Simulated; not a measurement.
# Sb4Pd2Os2, PBE: a self-consistent calculation at fixed positions

Program: an electronic-structure code (development build), plane waves with its own PAW datasets. The cell is a known structure type with other elements put in, then strained and with its atoms displaced. It was generated, and needn't be a real material.

## Input

Lengths are in Å, energies in eV and positions fractional. Keys for the starting density, mixing and convergence are left out.

```yaml
crystal:
  lattice:
    - [4.154735, 0.014756, -0.002509]
    - [0.014756, 4.046576, 0.010723]
    - [-0.005484, 0.023433, 9.375307]
  atoms:
    - { symbol: Sb, position: [0.81272, 0.180984, 0.511146] }
    - { symbol: Sb, position: [0.254805, 0.753213, 0.497708] }
    - { symbol: Pd, position: [0.74062, 0.227713, 0.00911] }
    - { symbol: Pd, position: [0.227034, 0.795423, 0.999307] }
    - { symbol: Os, position: [0.182062, 0.280533, 0.24523] }
    - { symbol: Os, position: [0.752495, 0.688485, 0.75867] }
    - { symbol: Sb, position: [0.24434, 0.194793, 0.667446] }
    - { symbol: Sb, position: [0.730988, 0.75126, 0.334922] }
kpoints:
  mp_grid: { grid: [4, 5, 2], shift: [0.0, 0.5, 0.0] }
magnetization:
  spin_polarized: false
scf:
  occupations: { method: fermi_dirac }
  lower_state_search: "off"
hamiltonian:
  pseudopotentials: { kind: paw }
  xc: pbe
basis:
  ecutwfc: 420
```

## Result

- Free energy: -62634.5714 eV per cell, -7829.3214 eV per atom (its zero depends on the PAW datasets)
- Energy extrapolated to zero smearing: -62634.4225 eV per cell
- Valence electrons: 128
- k-points at the start of the run: 22
- Spin: not polarised

Electrons near each atom are the smooth valence density's integral over a sphere (radii in Å: Sb 1.40, Pd 1.40, Os 1.40). The spheres may overlap, only waves up to 11 Å⁻¹ are summed, and the values aren't ionic charges.

| Atom | Electrons |
|---|---|
| Sb 1 | 13.93 |
| Sb 2 | 13.85 |
| Pd 3 | 17.01 |
| Pd 4 | 17.00 |
| Os 5 | 14.52 |
| Os 6 | 14.48 |
| Sb 7 | 13.68 |
| Sb 8 | 13.56 |

Long-wave Fourier components of the smooth valence density, as its integral over the cell times exp(-iG·r), in electrons:

| h k l | d, Å | Re | Im |
|---|---|---|---|
| 0 0 1 | 9.375 | -6.48 | -0.04 |
| 0 0 2 | 4.688 | 16.4 | -2.09 |
| 1 0 0 | 4.155 | 9.29 | 0.28 |
| 0 1 0 | 4.046 | 7.91 | 0.58 |
| 1 0 -1 | 3.800 | 1.18 | 3.80 |
| 1 0 1 | 3.797 | -5.07 | -1.57 |
| 0 1 1 | 3.722 | -4.49 | -0.40 |
| 0 1 -1 | 3.708 | 2.52 | -2.72 |
| 0 0 3 | 3.125 | 21.8 | -0.69 |
| 1 0 -2 | 3.111 | 14.8 | 0.55 |
| 1 0 2 | 3.107 | -13.8 | -3.14 |
| 0 1 2 | 3.071 | -6.82 | -2.39 |
| 0 1 -2 | 3.055 | 31.9 | 4.64 |
| 1 1 0 | 2.909 | 6.33 | -8.86 |

This state isn't known to be the ground state.
